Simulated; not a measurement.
# Te, r2SCAN: a self-consistent calculation at fixed positions

Program: an electronic-structure code (development build), plane waves with its own PAW datasets. The system is an isolated atom, molecule or cluster in a periodic box.

## Input

Lengths are in Å, energies in eV and positions fractional. Keys for the starting density, mixing and convergence are left out.

```yaml
crystal:
  lattice:
    - [8.664037, 0.0, 0.0]
    - [0.0, 9.438678, 0.0]
    - [0.0, 0.0, 10.932438]
  atoms:
    - { symbol: Te, position: [0.107939, 0.672773, 0.044134] }
kpoints:
  mp_grid: { grid: [1, 1, 1], shift: [0.0, 0.0, 0.0] }
magnetization:
  spin_polarized: false
scf:
  occupations: { method: fermi_dirac }
  lower_state_search: "off"
hamiltonian:
  pseudopotentials: { kind: paw }
  xc: r2scan
basis:
  ecutwfc: 500
```

## Result

- Free energy: -6991.7634 eV per cell, -6991.7634 eV per atom (its zero depends on the PAW datasets)
- Energy extrapolated to zero smearing: -6991.5725 eV per cell
- Valence electrons: 16
- k-points at the start of the run: 1
- Spin: not polarised

Electrons near each atom are the smooth valence density's integral over a sphere (radii in Å: Te 1.40). The spheres may overlap, only waves up to 11 Å⁻¹ are summed, and the values aren't ionic charges.

| Atom | Electrons |
|---|---|
| Te 1 | 13.81 |

Long-wave Fourier components of the smooth valence density, as its integral over the cell times exp(-iG·r), in electrons:

| h k l | d, Å | Re | Im |
|---|---|---|---|
| 0 0 1 | 10.932 | 14.6 | -4.16 |
| 0 1 0 | 9.439 | -6.98 | 13.2 |
| 1 0 0 | 8.664 | 11.5 | -9.27 |
| 0 1 1 | 7.144 | -2.94 | 13.9 |
| 0 1 -1 | 7.144 | -9.85 | 10.3 |
| 1 0 1 | 6.790 | 8.13 | -11.5 |
| 1 0 -1 | 6.790 | 13.0 | -5.50 |
| 1 1 0 | 6.383 | 2.66 | 13.6 |
| 1 -1 0 | 6.383 | -12.7 | -5.50 |
| 1 1 1 | 5.512 | 6.01 | 11.8 |
| 1 1 -1 | 5.512 | -1.12 | 13.2 |
| 1 -1 1 | 5.512 | -13.1 | -1.72 |
| 1 -1 -1 | 5.512 | -10.3 | -8.39 |
| 0 0 2 | 5.466 | 11.2 | -6.96 |

This state isn't known to be the ground state.
